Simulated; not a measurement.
# RbScS2, a composed functional: a self-consistent calculation at fixed positions

Program: an electronic-structure code (development build), plane waves with its own PAW datasets. The cell matches entry 2020008 of the Crystallography Open Database, at 0.998 times its volume per atom.

## Input

Lengths are in Å, energies in eV and positions fractional. Keys for the starting density, mixing and convergence are left out.

```yaml
crystal:
  lattice:
    - [1.913428, 3.314154, 0.0]
    - [-1.913428, 3.314154, 0.0]
    - [0.0, -2.209433, 7.545998]
  atoms:
    - { symbol: Rb, position: [0.0, 0.0, 0.0] }
    - { symbol: Sc, position: [0.5, 0.5, 0.5] }
    - { symbol: S, position: [0.22811, 0.22811, 0.68433] }
    - { symbol: S, position: [0.77189, 0.77189, 0.31567] }
kpoints:
  mp_grid: { grid: [6, 6, 3], shift: [0.5, 0.5, 0.5] }
magnetization:
  spin_polarized: false
scf:
  occupations: { method: gaussian, width: 0.0817 }
  lower_state_search: "off"
hamiltonian:
  pseudopotentials: { kind: paw }
  xc:
    exchange: { pbe: { weight: 1.0, kappa: 1.209, mu: 0.1214 } }
    correlation: pbesol
basis:
  ecutwfc: 420
```

## Result

- Free energy: -7106.5352 eV per cell, -1776.6338 eV per atom (its zero depends on the PAW datasets)
- Energy extrapolated to zero smearing: -7106.5352 eV per cell
- Valence electrons: 32
- k-points at the start of the run: 33
- Spin: not polarised

Electrons near each atom are the smooth valence density's integral over a sphere (radii in Å: Rb 1.40, Sc 1.40, S 1.32). The spheres may overlap, only waves up to 11 Å⁻¹ are summed, and the values aren't ionic charges.

| Atom | Electrons |
|---|---|
| Rb 1 | 7.49 |
| Sc 2 | 9.52 |
| S 3 | 5.38 |
| S 4 | 5.38 |

Long-wave Fourier components of the smooth valence density, as its integral over the cell times exp(-iG·r), in electrons:

| h k l | d, Å | Re | Im |
|---|---|---|---|
| 0 0 1 | 7.546 | -6.42 | 0.00 |
| 0 0 2 | 3.773 | 7.61 | 0.00 |
| 0 1 0 | 3.279 | -1.18 | 0.00 |
| 1 0 0 | 3.279 | -1.18 | 0.00 |
| 1 1 -1 | 3.279 | -1.18 | 0.00 |
| 0 1 -1 | 3.181 | 5.36 | 0.00 |
| 1 0 -1 | 3.181 | 5.36 | 0.00 |
| 1 1 0 | 3.181 | 5.36 | 0.00 |
| 1 1 -2 | 2.860 | 14.1 | 0.00 |
| 0 1 1 | 2.860 | 14.1 | 0.00 |
| 1 0 1 | 2.860 | 14.1 | 0.00 |
| 1 1 1 | 2.674 | 0.55 | 0.00 |
| 0 1 -2 | 2.674 | 0.55 | 0.00 |
| 1 0 -2 | 2.674 | 0.55 | 0.00 |

This state isn't known to be the ground state.
